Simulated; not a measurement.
# ZrBi2H4Br, PBE: a self-consistent calculation at fixed positions

Program: an electronic-structure code (development build), plane waves with its own PAW datasets. The cell is a known structure type with other elements put in, at an estimated volume. It was generated, and needn't be a real material.

## Input

Lengths are in Å, energies in eV and positions fractional. Keys for the starting density, mixing and convergence are left out.

```yaml
crystal:
  lattice:
    - [3.727862, 0.0, 0.0]
    - [0.0, 3.727862, 0.0]
    - [0.0, 0.0, 8.75039]
  atoms:
    - { symbol: Zr, position: [0.0, 0.0, 0.0] }
    - { symbol: Bi, position: [0.5, 0.5, 0.7242] }
    - { symbol: Bi, position: [0.5, 0.5, 0.2758] }
    - { symbol: H, position: [0.5, 0.0, 0.839] }
    - { symbol: H, position: [0.0, 0.5, 0.839] }
    - { symbol: H, position: [0.5, 0.0, 0.161] }
    - { symbol: H, position: [0.0, 0.5, 0.161] }
    - { symbol: Br, position: [0.0, 0.0, 0.5] }
kpoints:
  mp_grid: { grid: [5, 5, 2], shift: [0.5, 0.5, 0.0] }
magnetization:
  spin_polarized: false
scf:
  occupations: { method: fermi_dirac, width: 0.0525 }
  lower_state_search: "off"
hamiltonian:
  pseudopotentials: { kind: paw }
  xc: pbe
basis:
  ecutwfc: 420
```

## Result

- Free energy: -31821.8056 eV per cell, -3977.7257 eV per atom (its zero depends on the PAW datasets)
- Energy extrapolated to zero smearing: -31821.7813 eV per cell
- Valence electrons: 53
- k-points at the start of the run: 12
- Spin: not polarised

Electrons near each atom are the smooth valence density's integral over a sphere (radii in Å: Zr 1.40, Bi 1.40, H 0.66, Br 1.40). The spheres may overlap, only waves up to 11 Å⁻¹ are summed, and the values aren't ionic charges.

| Atom | Electrons |
|---|---|
| Zr 1 | 9.86 |
| Bi 2 | 12.81 |
| Bi 3 | 12.81 |
| H 4 | 0.64 |
| H 5 | 0.64 |
| H 6 | 0.64 |
| H 7 | 0.64 |
| Br 8 | 6.10 |

Long-wave Fourier components of the smooth valence density, as its integral over the cell times exp(-iG·r), in electrons:

| h k l | d, Å | Re | Im |
|---|---|---|---|
| 0 0 1 | 8.750 | 2.14 | 0.00 |
| 0 0 2 | 4.375 | -8.76 | 0.00 |
| 0 1 0 | 3.728 | -7.96 | 0.00 |
| 1 0 0 | 3.728 | -7.96 | 0.00 |
| 0 1 1 | 3.430 | 6.02 | 0.00 |
| 0 1 -1 | 3.430 | 6.02 | 0.00 |
| 1 0 1 | 3.430 | 6.02 | 0.00 |
| 1 0 -1 | 3.430 | 6.02 | 0.00 |
| 0 0 3 | 2.917 | 7.45 | 0.00 |
| 0 1 2 | 2.837 | 22.0 | 0.00 |
| 0 1 -2 | 2.837 | 22.0 | 0.00 |
| 1 0 2 | 2.837 | 22.0 | 0.00 |
| 1 0 -2 | 2.837 | 22.0 | 0.00 |
| 1 1 0 | 2.636 | 18.3 | 0.00 |

This state isn't known to be the ground state.
